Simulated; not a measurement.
# Ni3S3, r2SCAN +U with spin-orbit coupling: a self-consistent calculation at fixed positions

Program: an electronic-structure code (development build), plane waves with its own PAW datasets. The cell is strained, with displaced atoms. It was generated, and needn't be a real material.

## Input

Lengths are in Å, energies in eV and positions fractional. Keys for the starting density, mixing and convergence are left out.

```yaml
crystal:
  lattice:
    - [5.836085, 0.116869, -0.014612]
    - [-2.50866, 5.17588, -0.111048]
    - [0.621891, 0.932538, 3.038574]
  atoms:
    - { symbol: Ni, position: [0.984999, 0.398922, 0.977242], spin: 2, spin_axis: [0.9998, 0.02002, -0.0025] }
    - { symbol: Ni, position: [0.705851, 0.717934, 0.254747], spin: 2, spin_axis: [0.9998, 0.02002, -0.0025] }
    - { symbol: Ni, position: [0.254572, 0.973313, 0.048959], spin: 2, spin_axis: [0.9998, 0.02002, -0.0025] }
    - { symbol: S, position: [0.314401, 0.291945, 0.518483] }
    - { symbol: S, position: [0.692367, 0.985358, 0.69654] }
    - { symbol: S, position: [0.012852, 0.746485, 0.709336] }
kpoints:
  mp_grid: { grid: [4, 4, 6], shift: [0.5, 0.0, 0.5] }
magnetization:
  noncollinear: true
  spin_orbit: true
scf:
  occupations: { method: fermi_dirac }
hamiltonian:
  pseudopotentials: { kind: paw_fr }
  xc: r2scan
  hubbard:
    projectors: all-electron-ortho-atomic
    sites: [{ species: Ni, l: d, u: 5.06, j: 0.97 }]
basis:
  ecutwfc: 500
```

## Result

- Free energy: -20243.9319 eV per cell, -3373.9886 eV per atom (its zero depends on the PAW datasets)
- Energy extrapolated to zero smearing: -20243.9161 eV per cell
- Valence electrons: 72
- k-points at the start of the run: 96
- Spin: spinor wavefunctions
- Total spin moment of the cell: about (2.0, 0.0, 0.0) μB

Electrons near each atom are the smooth valence density's integral over a sphere (radii in Å: Ni 1.38, S 1.32). The spheres may overlap, only waves up to 11 Å⁻¹ are summed, and the values aren't ionic charges. The spin moments are the program's own, under a smooth weight round each atom that overlaps its neighbours', so an atom can show some of a neighbour's spin and they needn't add up to the total.

| Atom | Electrons | Spin moment (x, y, z), μB |
|---|---|---|
| Ni 1 | 17.41 | 1.45, 0.03, 0.00 |
| Ni 2 | 17.72 | 1.46, 0.03, 0.00 |
| Ni 3 | 17.96 | -1.30, -0.03, 0.00 |
| S 4 | 5.50 | 0.02, 0.00, 0.00 |
| S 5 | 5.51 | 0.15, 0.00, 0.00 |
| S 6 | 6.14 | 0.07, 0.00, 0.00 |

Eigenvalues of the Hubbard occupation matrices (spin and orbital together):

- Ni 1 3d: 0.09 0.42 0.98 0.98 0.99 0.99 0.99 1.00 1.00 1.00
- Ni 2 3d: 0.16 0.33 0.98 0.98 0.99 0.99 0.99 0.99 0.99 0.99
- Ni 3 3d: 0.20 0.39 0.97 0.98 0.98 0.98 0.99 0.99 0.99 0.99

Long-wave Fourier components of the smooth valence density, as its integral over the cell times exp(-iG·r), in electrons:

| h k l | d, Å | Re | Im |
|---|---|---|---|
| 1 0 0 | 5.074 | 12.1 | 0.56 |
| 0 1 0 | 5.035 | 2.92 | 9.40 |
| 1 -1 0 | 4.878 | 1.89 | -6.93 |
| 0 0 1 | 3.060 | 21.7 | -10.0 |
| 1 0 1 | 3.041 | 20.7 | -2.95 |
| 0 1 1 | 2.996 | 14.4 | -4.88 |
| 1 1 0 | 2.954 | -23.0 | -21.8 |
| 2 -1 0 | 2.859 | -33.1 | 15.0 |
| 1 -2 0 | 2.839 | -4.37 | -32.2 |
| 1 -1 1 | 2.616 | -18.6 | -19.2 |
| 1 1 1 | 2.590 | -17.5 | -13.9 |
| 1 -1 -1 | 2.569 | -11.3 | 8.44 |
| 2 0 0 | 2.537 | -11.5 | -3.77 |
| 0 2 0 | 2.518 | 2.27 | 12.1 |

This state isn't known to be the ground state.
